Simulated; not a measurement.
# C2H4Cl2F2, PBE: a self-consistent calculation at fixed positions

Program: an electronic-structure code (development build), plane waves with its own PAW datasets. The cell is disordered. It was generated, and needn't be a real material.

## Input

Lengths are in Å, energies in eV and positions fractional. Keys for the starting density, mixing and convergence are left out.

```yaml
crystal:
  lattice:
    - [5.827637, 0.000876, 0.257152]
    - [-0.93718, 5.992794, 0.538804]
    - [-0.55551, -0.881769, 4.221448]
  atoms:
    - { symbol: C, position: [0.319301, 0.093011, 0.51594] }
    - { symbol: C, position: [0.994753, 0.019027, 0.961473] }
    - { symbol: H, position: [0.550199, 0.108432, 0.027521] }
    - { symbol: H, position: [0.00538, 0.685175, 0.16242] }
    - { symbol: H, position: [0.558197, 0.639994, 0.290874] }
    - { symbol: H, position: [0.924921, 0.294023, 0.36258] }
    - { symbol: Cl, position: [0.694537, 0.454956, 0.774635] }
    - { symbol: Cl, position: [0.216214, 0.638963, 0.677299] }
    - { symbol: F, position: [0.313456, 0.354323, 0.105853] }
    - { symbol: F, position: [0.727034, 0.976094, 0.397718] }
kpoints:
  mp_grid: { grid: [3, 3, 4], shift: [0.5, 0.0, 0.0] }
magnetization:
  spin_polarized: false
scf:
  occupations: { method: fermi_dirac }
  lower_state_search: "off"
hamiltonian:
  pseudopotentials: { kind: paw }
  xc: pbe
basis:
  ecutwfc: 420
```

## Result

- Free energy: -4315.7667 eV per cell, -431.5767 eV per atom (its zero depends on the PAW datasets)
- Energy extrapolated to zero smearing: -4315.6426 eV per cell
- Valence electrons: 40
- k-points at the start of the run: 19
- Spin: not polarised

Electrons near each atom are the smooth valence density's integral over a sphere (radii in Å: C 1.06, H 0.66, Cl 1.28, F 0.96). The spheres may overlap, only waves up to 11 Å⁻¹ are summed, and the values aren't ionic charges.

| Atom | Electrons |
|---|---|
| C 1 | 2.73 |
| C 2 | 2.75 |
| H 3 | 0.33 |
| H 4 | 0.36 |
| H 5 | 0.30 |
| H 6 | 0.35 |
| Cl 7 | 5.93 |
| Cl 8 | 5.91 |
| F 9 | 6.48 |
| F 10 | 6.47 |

Long-wave Fourier components of the smooth valence density, as its integral over the cell times exp(-iG·r), in electrons:

| h k l | d, Å | Re | Im |
|---|---|---|---|
| 0 1 0 | 5.986 | -1.26 | -3.55 |
| 1 0 0 | 5.738 | -2.31 | -1.77 |
| 1 -1 0 | 4.516 | 4.41 | 2.75 |
| 0 0 1 | 4.307 | -1.17 | 0.90 |
| 1 1 0 | 3.848 | 0.89 | 9.35 |
| 0 1 -1 | 3.691 | -2.56 | 1.71 |
| 1 0 -1 | 3.624 | 0.72 | -5.76 |
| 0 1 1 | 3.329 | -9.34 | -10.6 |
| 1 0 1 | 3.290 | 1.48 | -3.02 |
| 1 -1 1 | 3.121 | 13.3 | -8.36 |
| 1 -1 -1 | 3.113 | 0.46 | 2.32 |
| 1 1 -1 | 3.087 | -4.56 | -7.14 |
| 0 2 0 | 2.993 | 8.01 | 2.06 |
| 2 0 0 | 2.869 | -12.0 | 0.24 |

This state isn't known to be the ground state.
